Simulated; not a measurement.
# Rb2Cu2Se8Gd4, a composed functional: a self-consistent calculation at fixed positions

Program: an electronic-structure code (development build), plane waves with its own PAW datasets. The cell matches entry 1521186 of the Crystallography Open Database, at 0.977 times its volume per atom.

## Input

Lengths are in Å, energies in eV and positions fractional. Keys for the starting density, mixing and convergence are left out.

```yaml
crystal:
  lattice:
    - [4.124617, 0.0, 0.0]
    - [2.062308, -7.058425, 0.0]
    - [0.0, 0.0, -14.297441]
  atoms:
    - { symbol: Rb, position: [0.10992, 0.78016, 0.75] }
    - { symbol: Rb, position: [0.89008, 0.21984, 0.25] }
    - { symbol: Cu, position: [0.83736, 0.32528, 0.75] }
    - { symbol: Cu, position: [0.16264, 0.67472, 0.25] }
    - { symbol: Se, position: [0.0, 0.0, 0.0] }
    - { symbol: Se, position: [0.0, 0.0, 0.5] }
    - { symbol: Gd, position: [0.36565, 0.2687, 0.93689] }
    - { symbol: Gd, position: [0.63435, 0.7313, 0.43689] }
    - { symbol: Gd, position: [0.63435, 0.7313, 0.06311] }
    - { symbol: Gd, position: [0.36565, 0.2687, 0.56311] }
    - { symbol: Se, position: [0.43027, 0.13946, 0.75] }
    - { symbol: Se, position: [0.56973, 0.86054, 0.25] }
    - { symbol: Se, position: [0.26354, 0.47292, 0.38928] }
    - { symbol: Se, position: [0.73646, 0.52708, 0.88928] }
    - { symbol: Se, position: [0.73646, 0.52708, 0.61072] }
    - { symbol: Se, position: [0.26354, 0.47292, 0.11072] }
kpoints:
  mp_grid: { grid: [5, 3, 2], shift: [0.5, 0.5, 0.0] }
magnetization:
  spin_polarized: false
scf:
  occupations: { method: fermi_dirac }
  lower_state_search: "off"
hamiltonian:
  pseudopotentials: { kind: paw }
  xc:
    exchange: { pbe: { weight: 1.0, kappa: 1.237, mu: 0.236 } }
    correlation: lda
basis:
  ecutwfc: 420
```

## Result

- Free energy: -101882.2101 eV per cell, -6367.6381 eV per atom (its zero depends on the PAW datasets)
- Energy extrapolated to zero smearing: -101881.5284 eV per cell
- Valence electrons: 256
- k-points at the start of the run: 16
- Spin: not polarised

Electrons near each atom are the smooth valence density's integral over a sphere (radii in Å: Rb 1.40, Cu 1.40, Se 1.40, Gd 1.40). The spheres may overlap, only waves up to 11 Å⁻¹ are summed, and the values aren't ionic charges.

| Atom | Electrons |
|---|---|
| Rb 1 | 7.50 |
| Rb 2 | 7.50 |
| Cu 3 | 18.60 |
| Cu 4 | 18.60 |
| Se 5 | 15.16 |
| Se 6 | 15.16 |
| Gd 7 | 15.83 |
| Gd 8 | 15.83 |
| Gd 9 | 15.83 |
| Gd 10 | 15.83 |
| Se 11 | 15.23 |
| Se 12 | 15.23 |
| Se 13 | 15.23 |
| Se 14 | 15.23 |
| Se 15 | 15.23 |
| Se 16 | 15.23 |

Long-wave Fourier components of the smooth valence density, as its integral over the cell times exp(-iG·r), in electrons:

| h k l | d, Å | Re | Im |
|---|---|---|---|
| 0 0 2 | 7.149 | 4.28 | 0.00 |
| 0 1 0 | 7.058 | -30.8 | 0.00 |
| 0 1 1 | 6.329 | 57.0 | 0.00 |
| 0 1 -1 | 6.329 | -57.0 | 0.00 |
| 0 1 2 | 5.023 | 8.61 | 0.00 |
| 0 1 -2 | 5.023 | 8.61 | 0.00 |
| 1 0 0 | 3.959 | -10.3 | 0.00 |
| 1 1 0 | 3.959 | -10.3 | 0.00 |
| 0 1 3 | 3.950 | 2.17 | 0.00 |
| 0 1 -3 | 3.950 | -2.17 | 0.00 |
| 1 0 1 | 3.816 | -27.3 | 0.00 |
| 1 0 -1 | 3.816 | 27.3 | 0.00 |
| 1 1 1 | 3.816 | 27.3 | 0.00 |
| 1 1 -1 | 3.816 | -27.3 | 0.00 |

A later search on this cell and these settings reached a state 14 meV per atom lower, so the state above isn't the ground state.
